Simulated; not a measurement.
# LiSi3Ni, r2SCAN with spin-orbit coupling: a self-consistent calculation at fixed positions

Program: an electronic-structure code (development build), plane waves with its own PAW datasets. The cell is a known structure type with other elements put in, then strained and with its atoms displaced. It was generated, and needn't be a real material.

## Input

Lengths are in Å, energies in eV and positions fractional. Keys for the starting density, mixing and convergence are left out.

```yaml
crystal:
  lattice:
    - [0.003499, 4.136274, -0.012206]
    - [4.079939, 0.003499, -0.007352]
    - [2.051065, 2.085403, -5.171454]
  atoms:
    - { symbol: Li, position: [0.635175, 0.599921, 0.764219] }
    - { symbol: Si, position: [0.762565, 0.19349, 0.51354] }
    - { symbol: Si, position: [0.225315, 0.773919, 0.499962] }
    - { symbol: Ni, position: [0.019514, 0.002601, 0.99822], spin: 2, spin_axis: [0.00085, 1.0, -0.00295] }
    - { symbol: Si, position: [0.371287, 0.393552, 0.237592] }
kpoints:
  mp_grid: { grid: [5, 5, 4], shift: [0.5, 0.5, 0.0] }
magnetization:
  noncollinear: true
  spin_orbit: true
scf:
  occupations: { method: gaussian, width: 0.0176 }
hamiltonian:
  pseudopotentials: { kind: paw_fr }
  xc: r2scan
basis:
  ecutwfc: 500
```

## Result

- Free energy: -7961.4673 eV per cell, -1592.2935 eV per atom (its zero depends on the PAW datasets)
- Energy extrapolated to zero smearing: -7961.4670 eV per cell
- Valence electrons: 33
- k-points at the start of the run: 100
- Spin: spinor wavefunctions
- Total spin moment of the cell: about (0.0, 0.8, 0.0) μB

Electrons near each atom are the smooth valence density's integral over a sphere (radii in Å: Li 1.40, Si 1.40, Ni 1.38). The spheres may overlap, only waves up to 11 Å⁻¹ are summed, and the values aren't ionic charges. The spin moments are the program's own, under a smooth weight round each atom that overlaps its neighbours', so an atom can show some of a neighbour's spin and they needn't add up to the total.

| Atom | Electrons | Spin moment (x, y, z), μB |
|---|---|---|
| Li 1 | 3.24 | 0.00, 0.00, 0.00 |
| Si 2 | 3.24 | 0.00, -0.01, 0.00 |
| Si 3 | 3.27 | 0.00, 0.00, 0.00 |
| Ni 4 | 16.89 | 0.00, 0.88, 0.00 |
| Si 5 | 3.37 | 0.00, 0.00, 0.00 |

Long-wave Fourier components of the smooth valence density, as its integral over the cell times exp(-iG·r), in electrons:

| h k l | d, Å | Re | Im |
|---|---|---|---|
| 0 0 1 | 5.162 | 11.4 | 0.28 |
| 1 0 1 | 3.847 | 11.1 | -1.81 |
| 1 0 0 | 3.832 | 12.6 | -1.50 |
| 0 1 1 | 3.799 | 11.5 | -0.42 |
| 0 1 0 | 3.790 | 12.6 | 0.03 |
| 1 1 1 | 2.907 | 14.2 | -1.92 |
| 1 -1 0 | 2.902 | 14.3 | -1.58 |
| 1 0 2 | 2.653 | 14.3 | -2.25 |
| 1 0 -1 | 2.638 | 14.1 | -0.96 |
| 0 1 2 | 2.635 | 14.6 | -0.71 |
| 0 1 -1 | 2.626 | 13.6 | 0.51 |
| 0 0 2 | 2.581 | 11.4 | 0.41 |
| 1 1 2 | 2.540 | 13.7 | -0.27 |
| 1 -1 1 | 2.531 | 13.9 | -0.20 |

This state isn't known to be the ground state.
